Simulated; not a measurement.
# Ba6Rh2O2, r2SCAN: a self-consistent calculation at fixed positions

Program: an electronic-structure code (development build), plane waves with its own PAW datasets. The cell is a known structure type with other elements put in, at an estimated volume. It was generated, and needn't be a real material.

## Input

Lengths are in Å, energies in eV and positions fractional. Keys for the starting density, mixing and convergence are left out.

```yaml
crystal:
  lattice:
    - [0.0, 7.48237097, 0.0]
    - [7.48237097, 0.0, 0.0]
    - [3.74118599, 3.74118599, -5.29107788]
  atoms:
    - { symbol: Ba, position: [0.25, 0.22778, 0.5] }
    - { symbol: Ba, position: [0.75, 0.77222, 0.5] }
    - { symbol: Ba, position: [0.26133, 0.26133, 0.97734] }
    - { symbol: Ba, position: [0.23867, 0.73867, 0.02266] }
    - { symbol: Ba, position: [0.73867, 0.73867, 0.02266] }
    - { symbol: Ba, position: [0.76133, 0.26133, 0.97734] }
    - { symbol: Rh, position: [0.25, 0.7501, 0.5] }
    - { symbol: Rh, position: [0.75, 0.2499, 0.5] }
    - { symbol: O, position: [0.0, 0.0, 0.0] }
    - { symbol: O, position: [0.5, 0.5, 0.0] }
kpoints:
  mp_grid: { grid: [3, 3, 4], shift: [0.5, 0.5, 0.0] }
magnetization:
  spin_polarized: false
scf:
  occupations: { method: fermi_dirac }
  lower_state_search: "off"
hamiltonian:
  pseudopotentials: { kind: paw }
  xc: r2scan
basis:
  ecutwfc: 500
```

## Result

- Free energy: -49760.0032 eV per cell, -4976.0003 eV per atom (its zero depends on the PAW datasets)
- Energy extrapolated to zero smearing: -49759.9285 eV per cell
- Valence electrons: 106
- k-points at the start of the run: 19
- Spin: not polarised

Electrons near each atom are the smooth valence density's integral over a sphere (radii in Å: Ba 1.40, Rh 1.40, O 0.95). The spheres may overlap, only waves up to 11 Å⁻¹ are summed, and the values aren't ionic charges.

| Atom | Electrons |
|---|---|
| Ba 1 | 7.41 |
| Ba 2 | 7.41 |
| Ba 3 | 7.41 |
| Ba 4 | 7.41 |
| Ba 5 | 7.41 |
| Ba 6 | 7.41 |
| Rh 7 | 15.98 |
| Rh 8 | 15.98 |
| O 9 | 5.69 |
| O 10 | 5.69 |

Long-wave Fourier components of the smooth valence density, as its integral over the cell times exp(-iG·r), in electrons:

| h k l | d, Å | Re | Im |
|---|---|---|---|
| 0 1 0 | 6.109 | -0.03 | 0.00 |
| 0 1 1 | 6.109 | 0.03 | 0.00 |
| 0 0 1 | 5.291 | -5.16 | 0.00 |
| 1 1 1 | 5.291 | -5.00 | 0.00 |
| 1 -1 0 | 5.291 | -5.00 | 0.00 |
| 1 1 0 | 3.741 | 26.2 | 0.00 |
| 1 1 2 | 3.741 | 26.2 | 0.00 |
| 1 -1 1 | 3.741 | 26.2 | 0.00 |
| 1 -1 -1 | 3.741 | 26.2 | 0.00 |
| 0 2 1 | 3.741 | 25.7 | 0.00 |
| 2 0 1 | 3.741 | 26.1 | 0.00 |
| 0 1 2 | 3.191 | 4.27 | 0.00 |
| 0 1 -1 | 3.191 | -4.27 | 0.00 |
| 1 -2 -1 | 3.191 | -2.05 | 0.00 |

This state isn't known to be the ground state.
